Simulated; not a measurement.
# In2Se4Tl2, r2SCAN: a self-consistent calculation at fixed positions

Program: an electronic-structure code (development build), plane waves with its own PAW datasets. The cell is strained, with displaced atoms. It was generated, and needn't be a real material.

## Input

Lengths are in Å, energies in eV and positions fractional. Keys for the starting density, mixing and convergence are left out.

```yaml
crystal:
  lattice:
    - [-3.984633, 4.080015, 3.462385]
    - [4.055862, -4.00876, 3.462354]
    - [4.055403, 4.079529, -3.378293]
  atoms:
    - { symbol: In, position: [0.741274, 0.269998, 0.565619] }
    - { symbol: In, position: [0.220595, 0.688706, 0.4566] }
    - { symbol: Se, position: [0.629721, 0.151177, 0.851589] }
    - { symbol: Se, position: [0.109766, 0.30549, 0.492189] }
    - { symbol: Se, position: [0.274212, 0.776862, 0.088124] }
    - { symbol: Se, position: [0.858704, 0.761252, 0.495732] }
    - { symbol: Tl, position: [0.230732, 0.169363, 0.951552] }
    - { symbol: Tl, position: [0.730761, 0.731381, 0.00629] }
kpoints:
  mp_grid: { grid: [4, 4, 3], shift: [0.0, 0.5, 0.5] }
magnetization:
  spin_polarized: false
scf:
  occupations: { method: fermi_dirac }
  lower_state_search: "off"
hamiltonian:
  pseudopotentials: { kind: paw }
  xc: r2scan
basis:
  ecutwfc: 500
```

## Result

- Free energy: -56056.8412 eV per cell, -7007.1052 eV per atom (its zero depends on the PAW datasets)
- Energy extrapolated to zero smearing: -56056.8390 eV per cell
- Valence electrons: 116
- k-points at the start of the run: 24
- Spin: not polarised

Electrons near each atom are the smooth valence density's integral over a sphere (radii in Å: In 1.40, Se 1.40, Tl 1.40). The spheres may overlap, only waves up to 11 Å⁻¹ are summed, and the values aren't ionic charges.

| Atom | Electrons |
|---|---|
| In 1 | 11.38 |
| In 2 | 11.40 |
| Se 3 | 15.06 |
| Se 4 | 15.11 |
| Se 5 | 14.90 |
| Se 6 | 14.94 |
| Tl 7 | 11.22 |
| Tl 8 | 11.17 |

Long-wave Fourier components of the smooth valence density, as the integral over the cell of the density times exp(-iG·r), in electrons:

| h k l | d, Å | Re | Im |
|---|---|---|---|
| 0 0 1 | 5.801 | -7.32 | 7.01 |
| 1 -1 0 | 5.702 | -12.6 | -0.65 |
| 1 0 0 | 5.332 | 9.31 | -1.62 |
| 0 1 0 | 5.319 | 5.20 | 3.83 |
| 0 1 -1 | 5.226 | -6.79 | -1.69 |
| 1 0 -1 | 5.213 | -9.33 | 0.75 |
| 1 -1 1 | 4.079 | 4.65 | -12.2 |
| 1 -1 -1 | 4.054 | -3.03 | -6.23 |
| 1 1 -1 | 3.461 | 10.4 | -4.89 |
| 1 0 1 | 3.279 | -39.1 | -12.1 |
| 0 1 1 | 3.270 | 35.9 | 10.7 |
| 2 -1 0 | 3.219 | 30.2 | 13.5 |
| 1 -2 0 | 3.210 | -13.1 | -12.4 |
| 0 1 -2 | 3.205 | -19.4 | 5.83 |

This state isn't known to be the ground state.
